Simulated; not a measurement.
# Mo4S8Ga, PBE +U: a self-consistent calculation at fixed positions

Program: an electronic-structure code (development build), plane waves with its own PAW datasets. The cell is a slab in vacuum. It was generated, and needn't be a real material.

## Input

Lengths are in Å, energies in eV and positions fractional. Keys for the starting density, mixing and convergence are left out.

```yaml
crystal:
  lattice:
    - [6.922736, 0.0, 0.0]
    - [3.455902, -6.010411, 0.0]
    - [0.0, 0.0, 21.79008435]
  atoms:
    - { symbol: Mo, position: [0.617614, 0.621879, 0.54367968], spin: 2.0 }
    - { symbol: Mo, position: [0.038953, 0.626548, 0.54676778], spin: 2.0 }
    - { symbol: Mo, position: [0.619251, 0.034171, 0.54046904], spin: 2.0 }
    - { symbol: Mo, position: [0.417171, 0.43462, 0.39008569], spin: 2.0 }
    - { symbol: S, position: [0.948095, 0.932606, 0.60720896] }
    - { symbol: S, position: [0.412178, 0.933792, 0.60669205] }
    - { symbol: S, position: [0.941019, 0.387938, 0.60991431] }
    - { symbol: S, position: [0.768663, 0.746764, 0.46420057] }
    - { symbol: S, position: [0.29, 0.261222, 0.47864324] }
    - { symbol: S, position: [0.735224, 0.277785, 0.4770112] }
    - { symbol: S, position: [0.265191, 0.745183, 0.47660348] }
    - { symbol: S, position: [0.440618, 0.4135, 0.59291498] }
    - { symbol: Ga, position: [0.096357, 0.089197, 0.44672091] }
kpoints:
  mp_grid: { grid: [3, 3, 1], shift: [0.0, 0.5, 0.0] }
magnetization:
  spin_polarized: true
scf:
  occupations: { method: fermi_dirac, width: 0.0885 }
hamiltonian:
  pseudopotentials: { kind: paw }
  xc: pbe
  hubbard:
    projectors: all-electron-ortho-atomic
    sites: [{ species: Mo, l: d, u_eff: 3.04 }]
efield:
  axis: 3
  dipole_correction: true
  amplitude: -0.045
basis:
  ecutwfc: 420
```

## Result

- Free energy: -30813.7009 eV per cell, -2370.2847 eV per atom (its zero depends on the PAW datasets)
- Energy extrapolated to zero smearing: -30813.6851 eV per cell
- Valence electrons: 117
- k-points at the start of the run: 5
- Spin: collinear
- Total spin moment of the cell: about 5.0 μB

Electrons near each atom are the smooth valence density's integral over a sphere (radii in Å: Mo 1.40, S 1.32, Ga 1.40). The spheres may overlap, only waves up to 11 Å⁻¹ are summed, and the values aren't ionic charges. The spin moments are the program's own, from other spheres that don't overlap.

| Atom | Electrons | Spin moment, μB |
|---|---|---|
| Mo 1 | 12.67 | -0.41 |
| Mo 2 | 12.62 | 0.52 |
| Mo 3 | 12.72 | 0.01 |
| Mo 4 | 12.32 | 3.35 |
| S 5 | 5.28 | -0.08 |
| S 6 | 5.32 | 0.04 |
| S 7 | 5.19 | -0.03 |
| S 8 | 5.46 | 0.00 |
| S 9 | 5.45 | -0.02 |
| S 10 | 5.43 | 0.00 |
| S 11 | 5.49 | -0.01 |
| S 12 | 5.28 | -0.02 |
| Ga 13 | 12.22 | 0.02 |

Long-wave Fourier components of the smooth valence density, as the integral over the cell of the density times exp(-iG·r), in electrons:

| h k l | d, Å | Re | Im |
|---|---|---|---|
| 0 0 1 | 21.790 | -105 | 8.88 |
| 0 0 2 | 10.895 | 73.3 | -14.5 |
| 0 0 3 | 7.263 | -36.2 | 15.5 |
| 0 1 0 | 6.010 | -6.71 | 1.68 |
| 1 0 0 | 6.001 | -7.74 | -0.09 |
| 1 1 0 | 5.997 | 1.25 | 7.13 |
| 0 1 1 | 5.794 | -2.76 | 0.23 |
| 0 1 -1 | 5.794 | 12.3 | -5.49 |
| 1 0 1 | 5.786 | -2.09 | 1.81 |
| 1 0 -1 | 5.786 | 14.3 | -4.09 |
| 1 1 1 | 5.782 | 1.72 | -13.7 |
| 1 1 -1 | 5.782 | -1.32 | 2.48 |
| 0 0 4 | 5.447 | 6.34 | -12.9 |
| 0 1 2 | 5.263 | 13.1 | 2.35 |

This state isn't known to be the ground state.
